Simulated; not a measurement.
# Rh2MnSn, a composed functional: a self-consistent calculation at fixed positions

Program: an electronic-structure code (development build), plane waves with its own PAW datasets. The cell is a slab in vacuum. It was generated, and needn't be a real material.

## Input

Lengths are in Å, energies in eV and positions fractional. Keys for the starting density, mixing and convergence are left out.

```yaml
crystal:
  lattice:
    - [4.613274, 0.0, 0.0]
    - [2.200157, -3.805352, 0.0]
    - [0.0, 0.0, 19.61487436]
  atoms:
    - { symbol: Rh, position: [0.438608, 0.466412, 0.52262485], spin: 1.0 }
    - { symbol: Rh, position: [0.785466, 0.73571, 0.43334461], spin: 1.0 }
    - { symbol: Mn, position: [0.117759, 0.110502, 0.47490021], spin: 4.5 }
    - { symbol: Sn, position: [0.789218, 0.801029, 0.56665539] }
kpoints:
  mp_grid: { grid: [5, 5, 1], shift: [0.0, 0.0, 0.0] }
magnetization:
  spin_polarized: true
scf:
  occupations: { method: fermi_dirac }
hamiltonian:
  pseudopotentials: { kind: paw }
  xc: { exchange: r2scan, correlation: pbesol }
efield:
  axis: 3
  dipole_correction: true
  amplitude: -0.019
basis:
  ecutwfc: 500
```

## Result

- Free energy: -22799.6543 eV per cell, -5699.9136 eV per atom (its zero depends on the PAW datasets)
- Energy extrapolated to zero smearing: -22799.6193 eV per cell
- Valence electrons: 63
- k-points at the start of the run: 13
- Spin: collinear
- Total spin moment of the cell: about 5.1 μB

Electrons near each atom are the smooth valence density's integral over a sphere (radii in Å: Rh 1.40, Mn 1.40, Sn 1.40). The spheres may overlap, only waves up to 11 Å⁻¹ are summed, and the values aren't ionic charges. The spin moments are the program's own, from other spheres that don't overlap.

| Atom | Electrons | Spin moment, μB |
|---|---|---|
| Rh 1 | 16.19 | 0.20 |
| Rh 2 | 16.09 | 0.43 |
| Mn 3 | 14.03 | 4.12 |
| Sn 4 | 12.22 | -0.03 |

Long-wave Fourier components of the smooth valence density, as its integral over the cell times exp(-iG·r), in electrons:

| h k l | d, Å | Re | Im |
|---|---|---|---|
| 0 0 1 | 19.615 | -59.2 | -1.16 |
| 0 0 2 | 9.807 | 48.9 | 2.17 |
| 0 0 3 | 6.538 | -34.7 | -2.84 |
| 0 0 4 | 4.904 | 19.7 | 3.05 |
| 1 0 0 | 3.994 | 1.95 | 9.36 |
| 0 0 5 | 3.923 | -6.82 | -2.74 |
| 1 0 1 | 3.913 | -0.90 | -10.7 |
| 1 0 -1 | 3.913 | -2.17 | -4.28 |
| 1 1 0 | 3.896 | -8.69 | 2.58 |
| 1 1 1 | 3.821 | 2.71 | 1.01 |
| 1 1 -1 | 3.821 | 11.2 | -4.99 |
| 0 1 0 | 3.805 | -1.64 | 11.6 |
| 0 1 1 | 3.736 | 2.29 | -11.2 |
| 0 1 -1 | 3.736 | 1.18 | -8.34 |

This state isn't known to be the ground state.
